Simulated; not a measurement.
# FeHo, r2SCAN: a self-consistent calculation at fixed positions

Program: an electronic-structure code (development build), plane waves with its own PAW datasets. The cell is a known structure type with other elements put in, then strained and with its atoms displaced. It was generated, and needn't be a real material.

## Input

Lengths are in Å, energies in eV and positions fractional. Keys for the starting density, mixing and convergence are left out.

```yaml
crystal:
  lattice:
    - [3.492013, -0.010279, -0.021162]
    - [-0.010279, 3.503895, 0.008938]
    - [-0.021162, 0.008938, 3.508363]
  atoms:
    - { symbol: Fe, position: [0.03697, 0.038695, 0.047004] }
    - { symbol: Ho, position: [0.517321, 0.517358, 0.510592] }
kpoints:
  mp_grid: { grid: [5, 5, 5], shift: [0.0, 0.0, 0.5] }
magnetization:
  spin_polarized: false
scf:
  occupations: { method: fermi_dirac }
  lower_state_search: standard
hamiltonian:
  pseudopotentials: { kind: paw }
  xc: r2scan
basis:
  ecutwfc: 500
```

## Result

- Free energy: -15812.1680 eV per cell, -7906.0840 eV per atom (its zero depends on the PAW datasets)
- Energy extrapolated to zero smearing: -15811.9836 eV per cell
- Valence electrons: 37
- k-points at the start of the run: 63
- Spin: not polarised

Electrons near each atom are the smooth valence density's integral over a sphere (radii in Å: Fe 1.40, Ho 1.40). The spheres may overlap, only waves up to 11 Å⁻¹ are summed, and the values aren't ionic charges.

| Atom | Electrons |
|---|---|
| Fe 1 | 15.34 |
| Ho 2 | 18.91 |

Long-wave Fourier components of the smooth valence density, as its integral over the cell times exp(-iG·r), in electrons:

| h k l | d, Å | Re | Im |
|---|---|---|---|
| 0 0 1 | 3.508 | -2.96 | -2.65 |
| 0 1 0 | 3.504 | -2.73 | -1.39 |
| 1 0 0 | 3.492 | -2.69 | -1.26 |
| 1 0 -1 | 2.490 | 21.8 | 0.15 |
| 0 1 1 | 2.485 | 20.1 | -7.23 |
| 1 -1 0 | 2.481 | 21.7 | 0.11 |
| 0 1 -1 | 2.473 | 21.7 | 0.04 |
| 1 1 0 | 2.466 | 20.2 | -7.10 |
| 1 0 1 | 2.460 | 20.0 | -7.07 |
| 1 -1 -1 | 2.037 | -1.45 | 1.93 |
| 1 1 -1 | 2.022 | -1.08 | -0.08 |
| 1 -1 1 | 2.014 | -1.36 | -1.74 |
| 1 1 1 | 2.013 | -3.05 | -3.21 |
| 0 0 2 | 1.754 | 13.8 | -5.10 |

This state isn't known to be the ground state.
